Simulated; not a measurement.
# Sn4In4Si, a composed functional: a self-consistent calculation at fixed positions

Program: an electronic-structure code (development build), plane waves with its own PAW datasets. The cell is a crystal's, with a point defect. It was generated, and needn't be a real material.

## Input

Lengths are in Å, energies in eV and positions fractional. Keys for the starting density, mixing and convergence are left out.

```yaml
crystal:
  lattice:
    - [-2.88915, 5.916805, 2.985943]
    - [2.968179, -2.921935, 5.977981]
    - [2.964771, 2.980676, 0.031075]
  atoms:
    - { symbol: Sn, position: [0.005521, 0.006141, 0.973399] }
    - { symbol: Sn, position: [0.00224, 0.527774, 0.462957] }
    - { symbol: Sn, position: [0.502056, 0.7379, 0.706555] }
    - { symbol: Sn, position: [0.473865, 0.242395, 0.292069] }
    - { symbol: In, position: [0.229193, 0.393146, 0.881438] }
    - { symbol: In, position: [0.270865, 0.853463, 0.383956] }
    - { symbol: In, position: [0.750237, 0.13473, 0.656081] }
    - { symbol: In, position: [0.743014, 0.646549, 0.151833] }
    - { symbol: Si, position: [0.12595, 0.685942, 0.889722] }
kpoints:
  mp_grid: { grid: [2, 2, 3], shift: [0, 0, 0] }
magnetization:
  spin_polarized: false
scf:
  occupations: { method: fermi_dirac, width: 0.1004 }
hamiltonian:
  pseudopotentials: { kind: paw }
  xc:
    exchange: pbe
    correlation: pbe
    exx: { coeff: 0.144, omega: 0.26 }
basis:
  ecutwfc: 420
```

## Result

The hybrid ran on the mesh above. Its free energy and density were then corrected to a 3×3×5 mesh, by adding the change that a PBE run showed between the two meshes.

- Free energy: -47136.6378 eV per cell, -5237.4042 eV per atom (its zero depends on the PAW datasets)
- Valence electrons: 112
- k-points at the start of the run: 8
- Spin: not polarised

Electrons near each atom are the smooth valence density's integral over a sphere (radii in Å: Sn 1.40, In 1.40, Si 1.40). The spheres may overlap, only waves up to 11 Å⁻¹ are summed, and the values aren't ionic charges.

| Atom | Electrons |
|---|---|
| Sn 1 | 12.33 |
| Sn 2 | 12.59 |
| Sn 3 | 12.50 |
| Sn 4 | 12.21 |
| In 5 | 11.73 |
| In 6 | 11.84 |
| In 7 | 11.45 |
| In 8 | 11.66 |
| Si 9 | 4.16 |

Long-wave Fourier components of the smooth valence density, as its integral over the cell times exp(-iG·r), in electrons:

| h k l | d, Å | Re | Im |
|---|---|---|---|
| 0 1 0 | 7.189 | -2.81 | 7.15 |
| 1 0 0 | 6.802 | 1.84 | -4.48 |
| 1 -1 0 | 5.398 | -2.99 | 2.11 |
| 1 1 0 | 4.583 | -0.83 | 3.25 |
| 1 0 1 | 4.031 | 7.26 | 1.49 |
| 0 0 1 | 4.002 | -3.57 | 0.86 |
| 0 2 0 | 3.594 | -5.32 | -7.60 |
| 0 1 1 | 3.587 | 3.37 | 0.73 |
| 1 -1 1 | 3.574 | -1.45 | 2.83 |
| 1 1 1 | 3.461 | 2.14 | 10.3 |
| 1 -2 0 | 3.415 | 3.69 | 0.77 |
| 0 1 -1 | 3.413 | 1.79 | -5.31 |
| 2 0 0 | 3.401 | 2.68 | -0.43 |
| 2 -1 0 | 3.288 | -1.17 | 3.83 |

This state isn't known to be the ground state.
